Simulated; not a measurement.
# MnCl2, HSE06: a self-consistent calculation at fixed positions

Program: an electronic-structure code (development build), plane waves with its own PAW datasets. The cell is a known structure type with other elements put in, then strained and with its atoms displaced. It was generated, and needn't be a real material.

## Input

Lengths are in Å, energies in eV and positions fractional. Keys for the starting density, mixing and convergence are left out.

```yaml
crystal:
  lattice:
    - [3.656078, 0.019739, -0.011324]
    - [-1.810944, 3.195841, -0.014166]
    - [-0.018564, -0.037534, 6.083774]
  atoms:
    - { symbol: Mn, position: [0.898175, 0.07647, 0.984479] }
    - { symbol: Cl, position: [0.316832, 0.749267, 0.263058] }
    - { symbol: Cl, position: [0.412569, 0.177827, 0.698591] }
kpoints:
  mp_grid: { grid: [4, 4, 2], shift: [0, 0, 0] }
magnetization:
  spin_polarized: false
scf:
  occupations: { method: fermi_dirac }
hamiltonian:
  pseudopotentials: { kind: paw }
  xc: hse06
basis:
  ecutwfc: 420
```

## Result

The hybrid ran on the mesh above. Its free energy and density were then corrected to a 6×6×3 mesh, by adding the change that a PBE run showed between the two meshes.

- Free energy: -6056.9503 eV per cell, -2018.9834 eV per atom (its zero depends on the PAW datasets)
- Valence electrons: 29
- k-points at the start of the run: 20
- Spin: not polarised

Electrons near each atom are the smooth valence density's integral over a sphere (radii in Å: Mn 1.40, Cl 1.28). The spheres may overlap, only waves up to 11 Å⁻¹ are summed, and the values aren't ionic charges.

| Atom | Electrons |
|---|---|
| Mn 1 | 13.75 |
| Cl 2 | 6.15 |
| Cl 3 | 6.17 |

Long-wave Fourier components of the smooth valence density, as the integral over the cell of the density times exp(-iG·r), in electrons:

| h k l | d, Å | Re | Im |
|---|---|---|---|
| 0 0 1 | 6.083 | 10.9 | 1.01 |
| 0 1 0 | 3.205 | 11.1 | -4.56 |
| 1 0 0 | 3.191 | 3.75 | 0.88 |
| 1 -1 0 | 3.161 | 1.54 | 7.35 |
| 0 0 2 | 3.042 | 3.75 | 0.42 |
| 0 1 -1 | 2.850 | 1.95 | -6.21 |
| 1 0 -1 | 2.839 | 10.7 | 7.11 |
| 0 1 1 | 2.821 | 14.7 | -1.76 |
| 1 0 1 | 2.812 | 6.99 | 6.09 |
| 1 -1 1 | 2.806 | 7.77 | 13.3 |
| 1 -1 -1 | 2.804 | 0.93 | 6.18 |
| 0 1 -2 | 2.220 | 7.02 | -5.24 |
| 1 0 -2 | 2.214 | 9.84 | 5.21 |
| 0 1 2 | 2.193 | 6.12 | -3.22 |

This state isn't known to be the ground state. Spin polarisation was switched off, and a magnetic state may lie much lower.
